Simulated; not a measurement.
# Ni4Co4As4, PBE +U: a self-consistent calculation at fixed positions

Program: an electronic-structure code (development build), plane waves with its own PAW datasets. The cell is a known structure type with other elements put in, at an estimated volume. It was generated, and needn't be a real material.

## Input

Lengths are in Å, energies in eV and positions fractional. Keys for the starting density, mixing and convergence are left out.

```yaml
crystal:
  lattice:
    - [3.58005759, 0.0, 6.23576473]
    - [0.0, 3.58005759, 0.0]
    - [3.58005759, 0.0, -6.23576473]
  atoms:
    - { symbol: Ni, position: [0.1755, 0.5, 0.8245], spin: -2.0 }
    - { symbol: Ni, position: [0.6755, 0.5, 0.3245], spin: -2.0 }
    - { symbol: Ni, position: [0.0745, 0.0, 0.4255], spin: -2.0 }
    - { symbol: Ni, position: [0.5745, 0.0, 0.9255], spin: -2.0 }
    - { symbol: Co, position: [0.0, 0.0, 0.0], spin: 3.0 }
    - { symbol: Co, position: [0.5, 0.0, 0.5], spin: 3.0 }
    - { symbol: Co, position: [0.25, 0.5, 0.25], spin: 3.0 }
    - { symbol: Co, position: [0.75, 0.5, 0.75], spin: 3.0 }
    - { symbol: As, position: [0.3635, 0.5, 0.6365] }
    - { symbol: As, position: [0.8635, 0.5, 0.1365] }
    - { symbol: As, position: [0.3865, 0.0, 0.1135] }
    - { symbol: As, position: [0.8865, 0.0, 0.6135] }
kpoints:
  mp_grid: { grid: [3, 5, 3], shift: [0.0, 0.0, 0.0] }
magnetization:
  spin_polarized: true
scf:
  occupations: { method: tetrahedron }
  lower_state_search: "off"
hamiltonian:
  pseudopotentials: { kind: paw }
  xc: pbe
  hubbard:
    projectors: all-electron-ortho-atomic
    sites:
      - { species: Co, l: d, u_eff: 2.02 }
      - { species: Ni, l: d, u_eff: 4.56 }
basis:
  ecutwfc: 420
```

## Result

- Free energy: -63275.9760 eV per cell, -5272.9980 eV per atom (its zero depends on the PAW datasets)
- Valence electrons: 200
- k-points at the start of the run: 12
- Spin: collinear
- Total spin moment of the cell: about 3.6 μB

Electrons near each atom are the smooth valence density's integral over a sphere (radii in Å: Ni 1.38, Co 1.39, As 1.40). The spheres may overlap, only waves up to 11 Å⁻¹ are summed, and the values aren't ionic charges. The spin moments are the program's own, from other spheres that don't overlap.

| Atom | Electrons | Spin moment, μB |
|---|---|---|
| Ni 1 | 17.65 | -0.64 |
| Ni 2 | 17.65 | -0.64 |
| Ni 3 | 17.65 | -0.64 |
| Ni 4 | 17.65 | -0.64 |
| Co 5 | 16.85 | 1.59 |
| Co 6 | 16.85 | 1.59 |
| Co 7 | 16.85 | 1.59 |
| Co 8 | 16.85 | 1.59 |
| As 9 | 14.42 | -0.01 |
| As 10 | 14.42 | -0.01 |
| As 11 | 14.42 | -0.01 |
| As 12 | 14.42 | -0.01 |

Long-wave Fourier components of the smooth valence density, as the integral over the cell of the density times exp(-iG·r), in electrons:

| h k l | d, Å | Re | Im |
|---|---|---|---|
| 1 0 -1 | 6.236 | 15.4 | 0.00 |
| 2 0 -2 | 3.118 | -4.35 | 0.00 |
| 0 0 2 | 3.105 | 0.00 | 4.09 |
| 1 1 -1 | 3.105 | 0.00 | 4.09 |
| 1 -1 -1 | 3.105 | 0.00 | 4.09 |
| 2 0 0 | 3.105 | 0.00 | -4.09 |
| 1 1 1 | 2.531 | -39.7 | 0.00 |
| 1 -1 1 | 2.531 | -39.7 | 0.00 |
| 1 0 -3 | 2.351 | 0.00 | 35.8 |
| 2 1 -2 | 2.351 | 0.00 | -35.8 |
| 2 -1 -2 | 2.351 | 0.00 | -35.8 |
| 3 0 -1 | 2.351 | 0.00 | 35.8 |
| 0 1 2 | 2.346 | 76.2 | 0.00 |
| 0 1 -2 | 2.346 | 76.2 | 0.00 |

This state isn't known to be the ground state.
